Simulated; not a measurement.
# Pd4As4S4, a composed functional: a self-consistent calculation at fixed positions

Program: an electronic-structure code (development build), plane waves with its own PAW datasets. The cell is a crystal's, with a point defect. It was generated, and needn't be a real material.

## Input

Lengths are in Å, energies in eV and positions fractional. Keys for the starting density, mixing and convergence are left out.

```yaml
crystal:
  lattice:
    - [5.751452, 0.030629, 0.007457]
    - [0.030629, 5.795409, -0.01658]
    - [0.007457, -0.01658, 5.743144]
  atoms:
    - { symbol: Pd, position: [0.99312, 0.007537, 0.977688] }
    - { symbol: Pd, position: [0.480734, 0.00912, 0.48587] }
    - { symbol: Pd, position: [0.503889, 0.505787, 0.020543] }
    - { symbol: Pd, position: [0.019012, 0.490023, 0.509658] }
    - { symbol: As, position: [0.644534, 0.609857, 0.605775] }
    - { symbol: As, position: [0.916922, 0.376304, 0.122393] }
    - { symbol: As, position: [0.103477, 0.878483, 0.388885] }
    - { symbol: S, position: [0.366968, 0.100108, 0.888526] }
    - { symbol: S, position: [0.383836, 0.407592, 0.378178] }
    - { symbol: S, position: [0.115465, 0.589851, 0.867756] }
    - { symbol: As, position: [0.884626, 0.103024, 0.623162] }
    - { symbol: S, position: [0.621416, 0.888244, 0.125188] }
kpoints:
  mp_grid: { grid: [3, 3, 3], shift: [0.0, 0.0, 0.0] }
magnetization:
  spin_polarized: false
scf:
  occupations: { method: fermi_dirac }
  lower_state_search: "off"
hamiltonian:
  pseudopotentials: { kind: paw }
  xc: { exchange: r2scan, correlation: pbe }
basis:
  ecutwfc: 500
```

## Result

- Free energy: -51022.0388 eV per cell, -4251.8366 eV per atom (its zero depends on the PAW datasets)
- Energy extrapolated to zero smearing: -51021.9364 eV per cell
- Valence electrons: 156
- k-points at the start of the run: 14
- Spin: not polarised

Electrons near each atom are the smooth valence density's integral over a sphere (radii in Å: Pd 1.40, As 1.40, S 1.32). The spheres may overlap, only waves up to 11 Å⁻¹ are summed, and the values aren't ionic charges.

| Atom | Electrons |
|---|---|
| Pd 1 | 17.88 |
| Pd 2 | 17.63 |
| Pd 3 | 17.58 |
| Pd 4 | 18.03 |
| As 5 | 14.25 |
| As 6 | 14.40 |
| As 7 | 14.50 |
| S 8 | 5.42 |
| S 9 | 5.70 |
| S 10 | 5.66 |
| As 11 | 14.67 |
| S 12 | 5.47 |

Long-wave Fourier components of the smooth valence density, as the integral over the cell of the density times exp(-iG·r), in electrons:

| h k l | d, Å | Re | Im |
|---|---|---|---|
| 0 1 0 | 5.795 | 0.00 | -1.54 |
| 1 0 0 | 5.751 | 17.0 | 8.43 |
| 0 0 1 | 5.743 | -13.9 | -0.63 |
| 1 1 0 | 4.104 | 12.6 | -15.2 |
| 0 1 -1 | 4.091 | -7.99 | -11.4 |
| 1 0 1 | 4.069 | -8.53 | -0.34 |
| 0 1 1 | 4.067 | -7.53 | -5.83 |
| 1 -1 0 | 4.061 | 3.88 | 2.96 |
| 1 0 -1 | 4.059 | 7.57 | 2.18 |
| 1 1 -1 | 3.342 | 27.0 | -3.72 |
| 1 1 1 | 3.336 | 26.6 | 0.25 |
| 1 -1 1 | 3.325 | 19.0 | 15.6 |
| 1 -1 -1 | 3.306 | 33.6 | -4.84 |
| 0 2 0 | 2.897 | 53.2 | -1.16 |

This state isn't known to be the ground state.
